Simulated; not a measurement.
# Bi4Tl2Ge4, PBE: a self-consistent calculation at fixed positions

Program: an electronic-structure code (development build), plane waves with its own PAW datasets. The cell is a known structure type with other elements put in, then strained and with its atoms displaced. It was generated, and needn't be a real material.

## Input

Lengths are in Å, energies in eV and positions fractional. Keys for the starting density, mixing and convergence are left out.

```yaml
crystal:
  lattice:
    - [7.593091, 0.034923, 0.024025]
    - [0.034923, 7.589695, 0.120078]
    - [0.013878, 0.069363, 4.325652]
  atoms:
    - { symbol: Bi, position: [0.172554, 0.67238, 0.494115] }
    - { symbol: Bi, position: [0.326751, 0.180299, 0.520412] }
    - { symbol: Bi, position: [0.823596, 0.329935, 0.504202] }
    - { symbol: Bi, position: [0.659488, 0.822093, 0.510093] }
    - { symbol: Tl, position: [0.994393, 0.992518, 0.006044] }
    - { symbol: Tl, position: [0.491094, 0.485884, 0.985216] }
    - { symbol: Ge, position: [0.386416, 0.891193, 0.990939] }
    - { symbol: Ge, position: [0.117667, 0.367558, 0.006858] }
    - { symbol: Ge, position: [0.61548, 0.120737, 0.996393] }
    - { symbol: Ge, position: [0.883869, 0.610028, 0.030144] }
kpoints:
  mp_grid: { grid: [3, 3, 4], shift: [0.0, 0.5, 0.0] }
magnetization:
  spin_polarized: false
scf:
  occupations: { method: fermi_dirac }
  lower_state_search: "off"
hamiltonian:
  pseudopotentials: { kind: paw }
  xc: pbe
basis:
  ecutwfc: 420
```

## Result

- Free energy: -89651.6295 eV per cell, -8965.1629 eV per atom (its zero depends on the PAW datasets)
- Energy extrapolated to zero smearing: -89651.5371 eV per cell
- Valence electrons: 142
- k-points at the start of the run: 19
- Spin: not polarised

Electrons near each atom are the smooth valence density's integral over a sphere (radii in Å: Bi 1.40, Tl 1.40, Ge 1.40). The spheres may overlap, only waves up to 11 Å⁻¹ are summed, and the values aren't ionic charges.

| Atom | Electrons |
|---|---|
| Bi 1 | 12.78 |
| Bi 2 | 12.82 |
| Bi 3 | 12.81 |
| Bi 4 | 12.79 |
| Tl 5 | 11.30 |
| Tl 6 | 11.31 |
| Ge 7 | 12.86 |
| Ge 8 | 12.85 |
| Ge 9 | 12.87 |
| Ge 10 | 12.83 |

Long-wave Fourier components of the smooth valence density, as its integral over the cell times exp(-iG·r), in electrons:

| h k l | d, Å | Re | Im |
|---|---|---|---|
| 1 0 0 | 7.593 | -1.43 | -0.65 |
| 0 1 0 | 7.587 | -0.40 | -2.53 |
| 1 1 0 | 5.391 | -17.1 | 0.11 |
| 1 -1 0 | 5.343 | -15.8 | -0.87 |
| 0 0 1 | 4.324 | 21.5 | 0.70 |
| 0 1 1 | 3.809 | 3.67 | 0.04 |
| 2 0 0 | 3.796 | 1.01 | 0.39 |
| 0 2 0 | 3.793 | -2.27 | 2.58 |
| 1 0 1 | 3.767 | 1.88 | -4.59 |
| 1 0 -1 | 3.748 | -0.87 | 4.56 |
| 0 1 -1 | 3.706 | -0.21 | -4.48 |
| 1 1 1 | 3.418 | 0.69 | 2.07 |
| 2 1 0 | 3.407 | 0.78 | 0.09 |
| 1 2 0 | 3.406 | 1.91 | 0.11 |

This state isn't known to be the ground state.
